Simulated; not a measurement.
# NaO3, PBE: a self-consistent calculation at fixed positions

Program: an electronic-structure code (development build), plane waves with its own PAW datasets. The cell is a crystal's, with a point defect. It was generated, and needn't be a real material.

## Input

Lengths are in Å, energies in eV and positions fractional. Keys for the starting density, mixing and convergence are left out.

```yaml
crystal:
  lattice:
    - [4.105261, -0.046594, -0.086583]
    - [-0.046594, 3.950845, 0.076694]
    - [-0.086583, 0.076694, 3.860644]
  atoms:
    - { symbol: Na, position: [0.99755, 0.008413, 0.001864] }
    - { symbol: O, position: [0.508264, 0.475713, 0.018543] }
    - { symbol: O, position: [0.001333, 0.498355, 0.465255] }
    - { symbol: O, position: [0.514425, 0.99142, 0.499498] }
kpoints:
  mp_grid: { grid: [5, 5, 5], shift: [0.5, 0.0, 0.5] }
magnetization:
  spin_polarized: false
scf:
  occupations: { method: fermi_dirac, width: 0.0292 }
  lower_state_search: "off"
hamiltonian:
  pseudopotentials: { kind: paw }
  xc: pbe
basis:
  ecutwfc: 420
```

## Result

- Free energy: -3176.2942 eV per cell, -794.0735 eV per atom (its zero depends on the PAW datasets)
- Energy extrapolated to zero smearing: -3176.2830 eV per cell
- Valence electrons: 27
- k-points at the start of the run: 63
- Spin: not polarised

Electrons near each atom are the smooth valence density's integral over a sphere (radii in Å: Na 1.40, O 0.95). The spheres may overlap, only waves up to 11 Å⁻¹ are summed, and the values aren't ionic charges.

| Atom | Electrons |
|---|---|
| Na 1 | 8.15 |
| O 2 | 5.09 |
| O 3 | 5.11 |
| O 4 | 5.10 |

Long-wave Fourier components of the smooth valence density, as the integral over the cell of the density times exp(-iG·r), in electrons:

| h k l | d, Å | Re | Im |
|---|---|---|---|
| 1 0 0 | 4.101 | 2.42 | 0.79 |
| 0 1 0 | 3.948 | 2.41 | -0.92 |
| 0 0 1 | 3.856 | 2.43 | -1.73 |
| 1 -1 0 | 2.876 | 2.31 | 0.29 |
| 1 0 -1 | 2.871 | 2.49 | 0.47 |
| 1 1 0 | 2.814 | 2.34 | 0.31 |
| 0 1 1 | 2.813 | 2.31 | 0.12 |
| 1 0 1 | 2.751 | 2.48 | -0.50 |
| 0 1 -1 | 2.707 | 2.43 | -2.32 |
| 1 -1 -1 | 2.372 | 16.2 | -1.16 |
| 1 1 -1 | 2.275 | 15.6 | -0.29 |
| 1 1 1 | 2.271 | 15.7 | 0.28 |
| 1 -1 1 | 2.244 | 15.3 | -0.52 |
| 2 0 0 | 2.051 | 14.2 | -0.70 |

This state isn't known to be the ground state.
